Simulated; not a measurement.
# Ba2Ti2O6, r2SCAN +U: a self-consistent calculation at fixed positions

Program: an electronic-structure code (development build), plane waves with its own PAW datasets. The cell matches entry 9016624 of the Crystallography Open Database, at 1.002 times its volume per atom.

## Input

Lengths are in Å, energies in eV and positions fractional. Keys for the starting density, mixing and convergence are left out.

```yaml
crystal:
  lattice:
    - [4.01782715, 4.00634096, 0.0]
    - [0.02293237, 4.01777713, 4.00633095]
    - [4.01782715, 0.01143617, 4.00633095]
  atoms:
    - { symbol: Ba, position: [0.0, 0.0, 0.0] }
    - { symbol: Ba, position: [0.5, 0.5, 0.5] }
    - { symbol: Ti, position: [0.24465, 0.24465, 0.24465] }
    - { symbol: Ti, position: [0.74465, 0.74465, 0.74465] }
    - { symbol: O, position: [0.0013, 0.51, 0.51] }
    - { symbol: O, position: [0.5013, 0.01, 0.01] }
    - { symbol: O, position: [0.01, 0.5013, 0.01] }
    - { symbol: O, position: [0.51, 0.0013, 0.51] }
    - { symbol: O, position: [0.01, 0.01, 0.5013] }
    - { symbol: O, position: [0.51, 0.51, 0.0013] }
kpoints:
  mp_grid: { grid: [4, 4, 4], shift: [0.0, 0.0, 0.0] }
magnetization:
  spin_polarized: true
scf:
  occupations: { method: fermi_dirac }
hamiltonian:
  pseudopotentials: { kind: paw }
  xc: r2scan
  hubbard:
    projectors: all-electron-ortho-atomic
    sites: [{ species: Ti, l: d, u: 5.2, j: 0.77 }]
basis:
  ecutwfc: 500
```

## Result

- Free energy: -20360.1444 eV per cell, -2036.0144 eV per atom (its zero depends on the PAW datasets)
- Energy extrapolated to zero smearing: -20360.1444 eV per cell
- Valence electrons: 80
- k-points at the start of the run: 13
- Spin: collinear, with every site's spin moment under 0.01 μB

Electrons near each atom are the smooth valence density's integral over a sphere (radii in Å: Ba 1.40, Ti 1.40, O 0.95). The spheres may overlap, only waves up to 11 Å⁻¹ are summed, and the values aren't ionic charges.

| Atom | Electrons |
|---|---|
| Ba 1 | 7.45 |
| Ba 2 | 7.45 |
| Ti 3 | 11.73 |
| Ti 4 | 11.73 |
| O 5 | 5.78 |
| O 6 | 5.78 |
| O 7 | 5.78 |
| O 8 | 5.78 |
| O 9 | 5.78 |
| O 10 | 5.78 |

Long-wave Fourier components of the smooth valence density, as its integral over the cell times exp(-iG·r), in electrons:

| h k l | d, Å | Re | Im |
|---|---|---|---|
| 0 1 1 | 4.006 | -16.9 | -1.02 |
| 1 0 1 | 4.006 | -16.9 | -1.02 |
| 1 1 0 | 4.006 | -16.9 | -1.02 |
| 1 1 2 | 2.837 | 11.0 | 4.10 |
| 1 2 1 | 2.837 | 11.0 | 4.10 |
| 2 1 1 | 2.837 | 11.0 | 4.10 |
| 0 1 -1 | 2.829 | 10.8 | 0.00 |
| 1 -1 0 | 2.829 | 10.8 | 0.00 |
| 1 0 -1 | 2.829 | 10.8 | 0.00 |
| 2 2 2 | 2.320 | 13.9 | -8.23 |
| 0 0 2 | 2.311 | 14.3 | -2.76 |
| 0 2 0 | 2.311 | 14.3 | -2.76 |
| 2 0 0 | 2.311 | 14.3 | -2.76 |
| 0 2 2 | 2.003 | 29.4 | -2.05 |

This state isn't known to be the ground state.
